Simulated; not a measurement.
# N2In4F2, revPBE: a self-consistent calculation at fixed positions

Program: an electronic-structure code (development build), plane waves with its own PAW datasets. The cell is a known structure type with other elements put in, at an estimated volume, with no exact symmetry. It was generated, and needn't be a real material.

## Input

Lengths are in Å, energies in eV and positions fractional. Keys for the starting density, mixing and convergence are left out.

```yaml
crystal:
  lattice:
    - [0.00737177, 4.6360773, -0.06037154]
    - [4.64142701, 0.00737177, -0.00166876]
    - [2.32640023, 2.39413761, -5.60182846]
  atoms:
    - { symbol: "N", position: [0.511464, 0.47419, 0.011929] }
    - { symbol: "N", position: [0.235815, 0.737307, 0.506597] }
    - { symbol: In, position: [0.147789, 0.168371, 0.682384] }
    - { symbol: In, position: [0.898889, 0.40435, 0.176688] }
    - { symbol: In, position: [0.578672, 0.082869, 0.827888] }
    - { symbol: In, position: [0.824272, 0.825888, 0.342712] }
    - { symbol: F, position: [0.008033, 0.000682, 0.995372] }
    - { symbol: F, position: [0.728432, 0.236546, 0.517988] }
kpoints:
  mp_grid: { grid: [4, 4, 3], shift: [0.5, 0.0, 0.0] }
magnetization:
  spin_polarized: false
scf:
  occupations: { method: fermi_dirac }
  lower_state_search: "off"
hamiltonian:
  pseudopotentials: { kind: paw }
  xc: revpbe
basis:
  ecutwfc: 420
```

## Result

- Free energy: -24787.9771 eV per cell, -3098.4971 eV per atom (its zero depends on the PAW datasets)
- Energy extrapolated to zero smearing: -24787.9265 eV per cell
- Valence electrons: 76
- k-points at the start of the run: 24
- Spin: not polarised

Electrons near each atom are the smooth valence density's integral over a sphere (radii in Å: N 1.02, In 1.40, F 0.96). The spheres may overlap, only waves up to 11 Å⁻¹ are summed, and the values aren't ionic charges.

| Atom | Electrons |
|---|---|
| N 1 | 4.45 |
| N 2 | 4.45 |
| In 3 | 12.31 |
| In 4 | 11.92 |
| In 5 | 12.38 |
| In 6 | 11.87 |
| F 7 | 7.00 |
| F 8 | 7.03 |

Long-wave Fourier components of the smooth valence density, as its integral over the cell times exp(-iG·r), in electrons:

| h k l | d, Å | Re | Im |
|---|---|---|---|
| 0 0 1 | 5.569 | -0.47 | 1.38 |
| 1 0 1 | 4.319 | 11.8 | -11.0 |
| 0 1 1 | 4.285 | 12.3 | 10.8 |
| 0 1 0 | 4.283 | 11.6 | -12.5 |
| 1 0 0 | 4.240 | 10.7 | 12.9 |
| 1 1 1 | 3.285 | 0.13 | -2.23 |
| 1 -1 0 | 3.275 | -0.16 | -0.76 |
| 1 0 2 | 2.935 | -11.6 | -11.0 |
| 0 1 2 | 2.900 | -13.4 | 14.9 |
| 0 1 -1 | 2.898 | -12.3 | -15.0 |
| 1 0 -1 | 2.862 | -12.6 | 9.67 |
| 1 1 2 | 2.853 | 3.31 | -0.15 |
| 1 -1 1 | 2.845 | 2.50 | -1.54 |
| 1 1 0 | 2.806 | 3.49 | 0.26 |

This state isn't known to be the ground state.
